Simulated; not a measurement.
# Zn2FRuS4, PBE with spin-orbit coupling: a self-consistent calculation at fixed positions

Program: an electronic-structure code (development build), plane waves with its own PAW datasets. The cell is a known structure type with other elements put in, at an estimated volume. It was generated, and needn't be a real material.

## Input

Lengths are in Å, energies in eV and positions fractional. Keys for the starting density, mixing and convergence are left out.

```yaml
crystal:
  lattice:
    - [0.0, 5.235687, 0.0]
    - [5.235687, 0.0, 0.0]
    - [2.617843, 2.617843, -5.168369]
  atoms:
    - { symbol: Zn, position: [0.75, 0.25, 0.5] }
    - { symbol: Zn, position: [0.25, 0.75, 0.5] }
    - { symbol: F, position: [0.0, 0.0, 0.0] }
    - { symbol: Ru, position: [0.5, 0.5, 0.0], spin: 2, spin_axis: [0.41177, 0.41177, -0.81295] }
    - { symbol: S, position: [0.62745, 0.62745, 0.25288] }
    - { symbol: S, position: [0.37255, 0.88033, 0.74712] }
    - { symbol: S, position: [0.11967, 0.11967, 0.25288] }
    - { symbol: S, position: [0.88033, 0.37255, 0.74712] }
kpoints:
  mp_grid: { grid: [4, 4, 4], shift: [0.0, 0.0, 0.5] }
magnetization:
  noncollinear: true
  spin_orbit: true
scf:
  occupations: { method: fermi_dirac }
hamiltonian:
  pseudopotentials: { kind: paw_fr }
  xc: pbe
basis:
  ecutwfc: 420
```

## Result

- Free energy: -16933.9481 eV per cell, -2116.7435 eV per atom (its zero depends on the PAW datasets)
- Energy extrapolated to zero smearing: -16933.8841 eV per cell
- Valence electrons: 71
- k-points at the start of the run: 32
- Spin: spinor wavefunctions, with every site's spin moment under 0.01 μB

Electrons near each atom are the smooth valence density's integral over a sphere (radii in Å: Zn 1.40, F 0.96, Ru 1.40, S 1.32). The spheres may overlap, only waves up to 11 Å⁻¹ are summed, and the values aren't ionic charges.

| Atom | Electrons |
|---|---|
| Zn 1 | 11.76 |
| Zn 2 | 11.76 |
| F 3 | 6.62 |
| Ru 4 | 15.26 |
| S 5 | 5.45 |
| S 6 | 5.45 |
| S 7 | 5.45 |
| S 8 | 5.45 |

Long-wave Fourier components of the smooth valence density, as its integral over the cell times exp(-iG·r), in electrons:

| h k l | d, Å | Re | Im |
|---|---|---|---|
| 0 0 1 | 5.168 | -1.40 | 0.00 |
| 0 1 0 | 4.671 | -6.12 | 0.00 |
| 1 0 0 | 4.671 | -6.12 | 0.00 |
| 0 1 1 | 4.671 | -6.12 | 0.00 |
| 1 0 1 | 4.671 | -6.12 | 0.00 |
| 1 -1 0 | 3.702 | -1.40 | 0.00 |
| 1 1 1 | 3.702 | -1.40 | 0.00 |
| 1 1 0 | 3.010 | 31.9 | -10.5 |
| 1 -1 1 | 3.010 | 31.9 | -10.5 |
| 1 -1 -1 | 3.010 | 31.9 | 10.5 |
| 1 1 2 | 3.010 | 31.9 | 10.5 |
| 0 1 -1 | 2.878 | -4.01 | 0.00 |
| 1 0 -1 | 2.878 | -4.01 | 0.00 |
| 0 1 2 | 2.878 | -4.01 | 0.00 |

This state isn't known to be the ground state.
